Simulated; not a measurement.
# Ir4Lu2O7Be4Te, PBE: a self-consistent calculation at fixed positions

Program: an electronic-structure code (development build), plane waves with its own PAW datasets. The cell is a stack of two films. It was generated, and needn't be a real material.

## Input

Lengths are in Å, energies in eV and positions fractional. Keys for the starting density, mixing and convergence are left out.

```yaml
crystal:
  lattice:
    - [5.265137, 0.037534, 0.014383]
    - [2.665074, 4.590511, 0.021461]
    - [0.026271, 0.030096, 9.630461]
  atoms:
    - { symbol: Ir, position: [0.803039, 0.780421, 0.357675] }
    - { symbol: Ir, position: [0.809203, 0.29314, 0.335633] }
    - { symbol: Ir, position: [0.309779, 0.764409, 0.358177] }
    - { symbol: Ir, position: [0.632292, 0.612625, 0.139105] }
    - { symbol: Lu, position: [0.978352, 0.969832, 0.091929] }
    - { symbol: Lu, position: [0.339345, 0.263253, 0.181343] }
    - { symbol: O, position: [0.565412, 0.226335, 0.630681] }
    - { symbol: O, position: [0.70657, 0.915415, 0.871831] }
    - { symbol: O, position: [0.554299, 0.721886, 0.625527] }
    - { symbol: O, position: [0.087928, 0.208144, 0.639236] }
    - { symbol: O, position: [0.26774, 0.360501, 0.868479] }
    - { symbol: O, position: [0.732159, 0.368836, 0.855337] }
    - { symbol: O, position: [0.074706, 0.69132, 0.621818] }
    - { symbol: Be, position: [0.400315, 0.030308, 0.579672] }
    - { symbol: Be, position: [0.914541, 0.057483, 0.572163] }
    - { symbol: Be, position: [0.561039, 0.211393, 0.803236] }
    - { symbol: Be, position: [0.414114, 0.563964, 0.570458] }
    - { symbol: Te, position: [0.905227, 0.557087, 0.743412] }
kpoints:
  mp_grid: { grid: [4, 4, 2], shift: [0.5, 0.0, 0.0] }
magnetization:
  spin_polarized: false
scf:
  occupations: { method: fermi_dirac }
  lower_state_search: "off"
hamiltonian:
  pseudopotentials: { kind: paw }
  xc: pbe
basis:
  ecutwfc: 420
```

## Result

- Free energy: -88531.8379 eV per cell, -4918.4354 eV per atom (its zero depends on the PAW datasets)
- Energy extrapolated to zero smearing: -88531.7349 eV per cell
- Valence electrons: 184
- k-points at the start of the run: 16
- Spin: not polarised

Electrons near each atom are the smooth valence density's integral over a sphere (radii in Å: Ir 1.40, Lu 1.40, O 0.95, Be 1.31, Te 1.40). The spheres may overlap, only waves up to 11 Å⁻¹ are summed, and the values aren't ionic charges.

| Atom | Electrons |
|---|---|
| Ir 1 | 16.03 |
| Ir 2 | 16.29 |
| Ir 3 | 16.24 |
| Ir 4 | 16.11 |
| Lu 5 | 22.90 |
| Lu 6 | 22.89 |
| O 7 | 5.88 |
| O 8 | 5.73 |
| O 9 | 5.99 |
| O 10 | 5.95 |
| O 11 | 5.75 |
| O 12 | 5.72 |
| O 13 | 5.92 |
| Be 14 | 4.54 |
| Be 15 | 3.49 |
| Be 16 | 5.82 |
| Be 17 | 4.68 |
| Te 18 | 15.18 |

Long-wave Fourier components of the smooth valence density, as its integral over the cell times exp(-iG·r), in electrons:

| h k l | d, Å | Re | Im |
|---|---|---|---|
| 0 0 1 | 9.630 | 2.67 | -36.8 |
| 0 0 2 | 4.815 | -34.4 | -18.3 |
| 1 1 0 | 4.591 | 0.54 | 1.08 |
| 0 1 0 | 4.571 | -4.38 | 2.81 |
| 1 0 0 | 4.535 | 9.40 | 17.9 |
| 1 1 1 | 4.157 | -0.93 | -9.09 |
| 0 1 1 | 4.140 | 9.02 | -27.3 |
| 1 1 -1 | 4.131 | 3.47 | 27.1 |
| 0 1 -1 | 4.120 | 6.93 | 0.81 |
| 1 0 1 | 4.105 | -2.29 | 7.14 |
| 1 0 -1 | 4.100 | 9.12 | -8.23 |
| 1 1 2 | 3.336 | 25.2 | 3.35 |
| 0 1 2 | 3.325 | 9.93 | 3.90 |
| 1 1 -2 | 3.310 | 18.2 | 2.29 |

This state isn't known to be the ground state.
